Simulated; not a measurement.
# EuNiAl4Si2, r2SCAN: a self-consistent calculation at fixed positions

Program: an electronic-structure code (development build), plane waves with its own PAW datasets. The cell is a crystal's, with a point defect. It was generated, and needn't be a real material.

## Input

Lengths are in Å, energies in eV and positions fractional. Keys for the starting density, mixing and convergence are left out.

```yaml
crystal:
  lattice:
    - [4.186021, 0.049029, 0.027215]
    - [0.049029, 3.972285, -0.022569]
    - [0.053658, -0.044498, 7.977361]
  atoms:
    - { symbol: Eu, position: [0.023094, 0.060563, 0.466824], spin: 7.0 }
    - { symbol: Ni, position: [0.003627, 0.999284, 0.967929], spin: 2.0 }
    - { symbol: Al, position: [0.999227, 0.534586, 0.169978] }
    - { symbol: Al, position: [0.507149, 0.049231, 0.173976] }
    - { symbol: Al, position: [0.031708, 0.478019, 0.860749] }
    - { symbol: Al, position: [0.487802, 0.022229, 0.840713] }
    - { symbol: Si, position: [0.491972, 0.543043, 0.365517] }
    - { symbol: Si, position: [0.556732, 0.528931, 0.626738] }
kpoints:
  mp_grid: { grid: [4, 5, 3], shift: [0.5, 0.0, 0.5] }
magnetization:
  spin_polarized: true
scf:
  occupations: { method: fermi_dirac }
  lower_state_search: "off"
hamiltonian:
  pseudopotentials: { kind: paw }
  xc: r2scan
basis:
  ecutwfc: 500
```

## Result

- Free energy: -18067.2170 eV per cell, -2258.4021 eV per atom (its zero depends on the PAW datasets)
- Energy extrapolated to zero smearing: -18067.1765 eV per cell
- Valence electrons: 55
- k-points at the start of the run: 30
- Spin: collinear
- Total spin moment of the cell: about 6.8 μB

Electrons near each atom are the smooth valence density's integral over a sphere (radii in Å: Eu 1.40, Ni 1.38, Al 1.40, Si 1.40). The spheres may overlap, only waves up to 11 Å⁻¹ are summed, and the values aren't ionic charges. The spin moments are the program's own, from other spheres that don't overlap.

| Atom | Electrons | Spin moment, μB |
|---|---|---|
| Eu 1 | 14.95 | 6.67 |
| Ni 2 | 18.32 | 0.02 |
| Al 3 | 2.32 | 0.00 |
| Al 4 | 2.27 | 0.00 |
| Al 5 | 2.61 | -0.01 |
| Al 6 | 2.35 | -0.01 |
| Si 7 | 3.87 | -0.02 |
| Si 8 | 3.65 | -0.03 |

Long-wave Fourier components of the smooth valence density, as its integral over the cell times exp(-iG·r), in electrons:

| h k l | d, Å | Re | Im |
|---|---|---|---|
| 0 0 1 | 7.976 | 2.33 | -0.20 |
| 1 0 0 | 4.185 | 23.6 | -1.80 |
| 0 0 2 | 3.988 | 22.8 | 11.2 |
| 0 1 0 | 3.971 | 22.6 | -3.93 |
| 1 0 1 | 3.726 | 5.59 | 1.46 |
| 1 0 -1 | 3.686 | 6.65 | 0.03 |
| 0 1 -1 | 3.571 | 7.12 | 2.50 |
| 0 1 1 | 3.539 | 5.84 | 4.37 |
| 1 1 0 | 2.916 | 21.8 | -5.47 |
| 1 0 2 | 2.907 | 22.5 | 7.57 |
| 1 0 -2 | 2.868 | 19.7 | -10.5 |
| 1 -1 0 | 2.846 | 22.6 | 1.77 |
| 0 1 -2 | 2.830 | 18.6 | -11.8 |
| 0 1 2 | 2.798 | 21.1 | 5.67 |

This state isn't known to be the ground state.
